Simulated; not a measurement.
# CuO2Ca2Br2, PBE +U: a self-consistent calculation at fixed positions

Program: an electronic-structure code (development build), plane waves with its own PAW datasets. The cell is strained, with displaced atoms. It was generated, and needn't be a real material.

## Input

Lengths are in Å, energies in eV and positions fractional. Keys for the starting density, mixing and convergence are left out.

```yaml
crystal:
  lattice:
    - [0.01415, 3.777975, 0.035988]
    - [3.962666, 0.01415, -0.028334]
    - [2.051526, 1.815896, -8.55106]
  atoms:
    - { symbol: Cu, position: [0.922853, 0.061372, 0.997206] }
    - { symbol: O, position: [0.500037, 0.982964, 0.00062] }
    - { symbol: O, position: [0.015762, 0.466874, 0.006973] }
    - { symbol: Ca, position: [0.367102, 0.438846, 0.158568] }
    - { symbol: Ca, position: [0.566309, 0.578341, 0.819205] }
    - { symbol: Br, position: [0.190777, 0.167337, 0.672141] }
    - { symbol: Br, position: [0.826773, 0.840428, 0.332959] }
kpoints:
  mp_grid: { grid: [5, 5, 2], shift: [0.5, 0.5, 0.5] }
magnetization:
  spin_polarized: true
scf:
  occupations: { method: fermi_dirac }
hamiltonian:
  pseudopotentials: { kind: paw }
  xc: pbe
  hubbard:
    projectors: all-electron-ortho-atomic
    sites: [{ species: Cu, l: d, u_eff: 5.94 }]
    double_counting: amf
basis:
  ecutwfc: 420
```

## Result

- Free energy: -16966.8023 eV per cell, -2423.8289 eV per atom (its zero depends on the PAW datasets)
- Energy extrapolated to zero smearing: -16966.8022 eV per cell
- Valence electrons: 65
- k-points at the start of the run: 25
- Spin: collinear
- Total spin moment of the cell: about 1.0 μB

Electrons near each atom are the smooth valence density's integral over a sphere (radii in Å: Cu 1.40, O 0.95, Ca 1.40, Br 1.40). The spheres may overlap, only waves up to 11 Å⁻¹ are summed, and the values aren't ionic charges. The spin moments are the program's own, from other spheres that don't overlap.

| Atom | Electrons | Spin moment, μB |
|---|---|---|
| Cu 1 | 20.27 | 0.68 |
| O 2 | 5.88 | 0.08 |
| O 3 | 5.86 | 0.08 |
| Ca 4 | 8.74 | 0.00 |
| Ca 5 | 8.53 | 0.00 |
| Br 6 | 6.14 | 0.00 |
| Br 7 | 6.11 | 0.00 |

Eigenvalues of the Hubbard occupation matrices (spin up; spin down):

- Cu 1 3d: 0.96 0.98 0.99 0.99 1.00; 0.29 0.96 0.99 0.99 1.00

Long-wave Fourier components of the smooth valence density, as its integral over the cell times exp(-iG·r), in electrons:

| h k l | d, Å | Re | Im |
|---|---|---|---|
| 0 0 1 | 8.553 | 32.5 | 0.68 |
| 0 0 2 | 4.277 | 14.5 | -0.79 |
| 0 1 1 | 3.873 | 8.09 | -6.34 |
| 0 1 0 | 3.848 | 6.88 | -5.92 |
| 1 0 0 | 3.703 | 6.67 | 4.35 |
| 1 0 1 | 3.674 | 6.93 | 3.18 |
| 0 1 2 | 3.276 | 8.68 | -4.67 |
| 0 1 -1 | 3.232 | 6.28 | -6.37 |
| 1 0 -1 | 3.177 | 8.10 | 6.79 |
| 1 0 2 | 3.122 | 5.71 | 6.76 |
| 0 0 3 | 2.851 | 17.2 | -2.40 |
| 1 1 1 | 2.744 | 20.0 | 2.76 |
| 1 -1 0 | 2.724 | 15.0 | 14.8 |
| 1 1 0 | 2.616 | 7.66 | 1.39 |

This state isn't known to be the ground state.
